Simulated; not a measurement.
# LaRe2, PBE: a self-consistent calculation at fixed positions

Program: an electronic-structure code (development build), plane waves with its own PAW datasets. The cell is a known structure type with other elements put in, at an estimated volume. It was generated, and needn't be a real material.

## Input

Lengths are in Å, energies in eV and positions fractional. Keys for the starting density, mixing and convergence are left out.

```yaml
crystal:
  lattice:
    - [0.0, 3.1998455, 0.0]
    - [3.1998455, 0.0, 0.0]
    - [1.59992224, 1.59992224, -5.69885766]
  atoms:
    - { symbol: La, position: [0.0, 0.0, 0.0] }
    - { symbol: Re, position: [0.365, 0.365, 0.27], spin: 2, spin_axis: [-0.24844, -0.68236, 0.68751] }
    - { symbol: Re, position: [0.635, 0.635, 0.73], spin: 2, spin_axis: [0.39203, -0.91855, -0.05083] }
kpoints:
  mp_grid: { grid: [6, 6, 3], shift: [0.0, 0.0, 0.0] }
magnetization:
  noncollinear: true
  spin_orbit: false
scf:
  occupations: { method: cold, width: 0.2879 }
hamiltonian:
  pseudopotentials: { kind: paw }
  xc: pbe
basis:
  ecutwfc: 420
```

## Result

- Free energy: -27979.7281 eV per cell, -9326.5760 eV per atom (its zero depends on the PAW datasets)
- Energy extrapolated to zero smearing: -27979.7103 eV per cell
- Valence electrons: 41
- k-points at the start of the run: 34
- Spin: spinor wavefunctions, with every site's spin moment under 0.01 μB

Electrons near each atom are the smooth valence density's integral over a sphere (radii in Å: La 1.40, Re 1.40). The spheres may overlap, only waves up to 11 Å⁻¹ are summed, and the values aren't ionic charges.

| Atom | Electrons |
|---|---|
| La 1 | 9.17 |
| Re 2 | 13.58 |
| Re 3 | 13.58 |

Long-wave Fourier components of the smooth valence density, as its integral over the cell times exp(-iG·r), in electrons:

| h k l | d, Å | Re | Im |
|---|---|---|---|
| 0 0 1 | 5.699 | 5.06 | 0.00 |
| 0 1 0 | 3.081 | -6.92 | 0.00 |
| 0 1 1 | 3.081 | -6.92 | 0.00 |
| 1 0 0 | 3.081 | -6.92 | 0.00 |
| 1 0 1 | 3.081 | -6.92 | 0.00 |
| 0 0 2 | 2.849 | -11.4 | 0.00 |
| 0 1 2 | 2.447 | 13.0 | 0.00 |
| 0 1 -1 | 2.447 | 13.0 | 0.00 |
| 1 0 2 | 2.447 | 13.0 | 0.00 |
| 1 0 -1 | 2.447 | 13.0 | 0.00 |
| 1 1 1 | 2.263 | 13.3 | 0.00 |
| 1 -1 0 | 2.263 | 13.3 | 0.00 |
| 1 1 0 | 2.103 | 0.47 | 0.00 |
| 1 1 2 | 2.103 | 0.48 | 0.00 |

This state isn't known to be the ground state.
